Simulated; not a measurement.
# K2Sm2S4, r2SCAN: a self-consistent calculation at fixed positions

Program: an electronic-structure code (development build), plane waves with its own PAW datasets. The cell is a known structure type with other elements put in, at an estimated volume. It was generated, and needn't be a real material.

## Input

Lengths are in Å, energies in eV and positions fractional. Keys for the starting density, mixing and convergence are left out.

```yaml
crystal:
  lattice:
    - [0.0, -2.374173, 7.442701]
    - [-4.112184, -2.374173, 7.442701]
    - [0.0, -7.122508, 0.0]
  atoms:
    - { symbol: K, position: [0.0, 0.0, 0.0] }
    - { symbol: K, position: [0.5, 0.5, 0.5] }
    - { symbol: Sm, position: [0.0, 0.5, 0.0], spin: 5.0 }
    - { symbol: Sm, position: [0.5, 0.0, 0.5], spin: 5.0 }
    - { symbol: S, position: [0.2035, 0.5, 0.2655] }
    - { symbol: S, position: [0.7035, 0.0, 0.7655] }
    - { symbol: S, position: [0.2965, 0.0, 0.2345] }
    - { symbol: S, position: [0.7965, 0.5, 0.7345] }
kpoints:
  mp_grid: { grid: [5, 5, 3], shift: [0.0, 0.0, 0.0] }
magnetization:
  spin_polarized: true
scf:
  occupations: { method: cold, width: 0.1017 }
hamiltonian:
  pseudopotentials: { kind: paw }
  xc: r2scan
basis:
  ecutwfc: 500
```

## Result

- Free energy: -23240.7311 eV per cell, -2905.0914 eV per atom (its zero depends on the PAW datasets)
- Energy extrapolated to zero smearing: -23240.7311 eV per cell
- Valence electrons: 74
- k-points at the start of the run: 38 (the crystal's symmetry wasn't imposed)
- Spin: collinear
- Total spin moment of the cell: about 10.0 μB

Electrons near each atom are the smooth valence density's integral over a sphere (radii in Å: K 1.40, Sm 1.40, S 1.32). The spheres may overlap, only waves up to 11 Å⁻¹ are summed, and the values aren't ionic charges. The spin moments are the program's own, from other spheres that don't overlap.

| Atom | Electrons | Spin moment, μB |
|---|---|---|
| K 1 | 7.84 | -0.01 |
| K 2 | 7.84 | -0.01 |
| Sm 3 | 13.60 | 5.16 |
| Sm 4 | 13.59 | 5.15 |
| S 5 | 5.39 | -0.10 |
| S 6 | 5.38 | -0.12 |
| S 7 | 5.38 | -0.12 |
| S 8 | 5.39 | -0.10 |

Long-wave Fourier components of the smooth valence density, as its integral over the cell times exp(-iG·r), in electrons:

| h k l | d, Å | Re | Im |
|---|---|---|---|
| 1 1 0 | 7.443 | -18.5 | 0.00 |
| 2 2 0 | 3.721 | 20.2 | 0.00 |
| 0 1 1 | 3.517 | -6.85 | 0.00 |
| 0 1 -1 | 3.517 | -6.85 | 0.00 |
| 1 1 2 | 3.517 | -6.85 | 0.00 |
| 1 0 1 | 3.393 | 17.6 | 0.00 |
| 1 2 1 | 3.393 | 17.6 | 0.00 |
| 0 0 2 | 3.393 | 17.6 | 0.00 |
| 2 2 2 | 3.002 | 37.4 | 0.00 |
| 1 0 -1 | 3.002 | 37.4 | 0.00 |
| 1 2 -1 | 3.002 | 37.4 | 0.00 |
| 2 1 1 | 2.784 | -2.25 | 0.00 |
| 2 3 1 | 2.784 | -2.25 | 0.00 |
| 1 1 -2 | 2.784 | -2.24 | 0.00 |

This state isn't known to be the ground state. An open f shell has many self-consistent states, and a run often ends in a higher one.
